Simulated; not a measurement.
# P2Ge6, PBE: a self-consistent calculation at fixed positions

Program: an electronic-structure code (development build), plane waves with its own PAW datasets. The cell is a known structure type with other elements put in, then strained and with its atoms displaced. It was generated, and needn't be a real material.

## Input

Lengths are in Å, energies in eV and positions fractional. Keys for the starting density, mixing and convergence are left out.

```yaml
crystal:
  lattice:
    - [2.338754, 4.05773, 0.004292]
    - [-2.319745, 4.046755, -0.005959]
    - [0.018221, -0.00171, 8.362284]
  atoms:
    - { symbol: P, position: [0.307732, 0.336508, 0.255386] }
    - { symbol: P, position: [0.68043, 0.680222, 0.745412] }
    - { symbol: Ge, position: [0.042546, 0.983585, 0.261177] }
    - { symbol: Ge, position: [0.995738, 0.997111, 0.75862] }
    - { symbol: Ge, position: [0.319614, 0.316007, 0.580672] }
    - { symbol: Ge, position: [0.657239, 0.669495, 0.100277] }
    - { symbol: Ge, position: [0.319055, 0.334102, 0.897496] }
    - { symbol: Ge, position: [0.687781, 0.635622, 0.404708] }
kpoints:
  mp_grid: { grid: [5, 5, 2], shift: [0.5, 0.0, 0.0] }
magnetization:
  spin_polarized: false
scf:
  occupations: { method: fermi_dirac }
  lower_state_search: "off"
hamiltonian:
  pseudopotentials: { kind: paw }
  xc: pbe
basis:
  ecutwfc: 420
```

## Result

- Free energy: -27277.2134 eV per cell, -3409.6517 eV per atom (its zero depends on the PAW datasets)
- Energy extrapolated to zero smearing: -27277.1327 eV per cell
- Valence electrons: 94
- k-points at the start of the run: 26
- Spin: not polarised

Electrons near each atom are the smooth valence density's integral over a sphere (radii in Å: P 1.39, Ge 1.40). The spheres may overlap, only waves up to 11 Å⁻¹ are summed, and the values aren't ionic charges.

| Atom | Electrons |
|---|---|
| P 1 | 4.36 |
| P 2 | 4.27 |
| Ge 3 | 12.75 |
| Ge 4 | 12.72 |
| Ge 5 | 12.68 |
| Ge 6 | 12.69 |
| Ge 7 | 12.64 |
| Ge 8 | 12.75 |

Long-wave Fourier components of the smooth valence density, as its integral over the cell times exp(-iG·r), in electrons:

| h k l | d, Å | Re | Im |
|---|---|---|---|
| 0 0 1 | 8.362 | -1.70 | -0.87 |
| 0 0 2 | 4.181 | -11.5 | 3.84 |
| 1 1 0 | 4.052 | -5.19 | -3.59 |
| 1 0 0 | 4.047 | -0.08 | -3.31 |
| 0 1 0 | 4.031 | -3.22 | -0.20 |
| 1 0 1 | 3.648 | 12.5 | 1.05 |
| 1 1 -1 | 3.647 | 19.5 | 1.77 |
| 1 1 1 | 3.646 | -17.3 | -1.01 |
| 1 0 -1 | 3.638 | -14.7 | -1.10 |
| 0 1 -1 | 3.636 | -15.8 | 0.04 |
| 0 1 1 | 3.625 | 17.7 | 3.96 |
| 1 0 2 | 2.913 | -22.4 | 4.44 |
| 1 1 -2 | 2.910 | -22.7 | -1.31 |
| 1 1 2 | 2.909 | -25.7 | 4.01 |

This state isn't known to be the ground state.
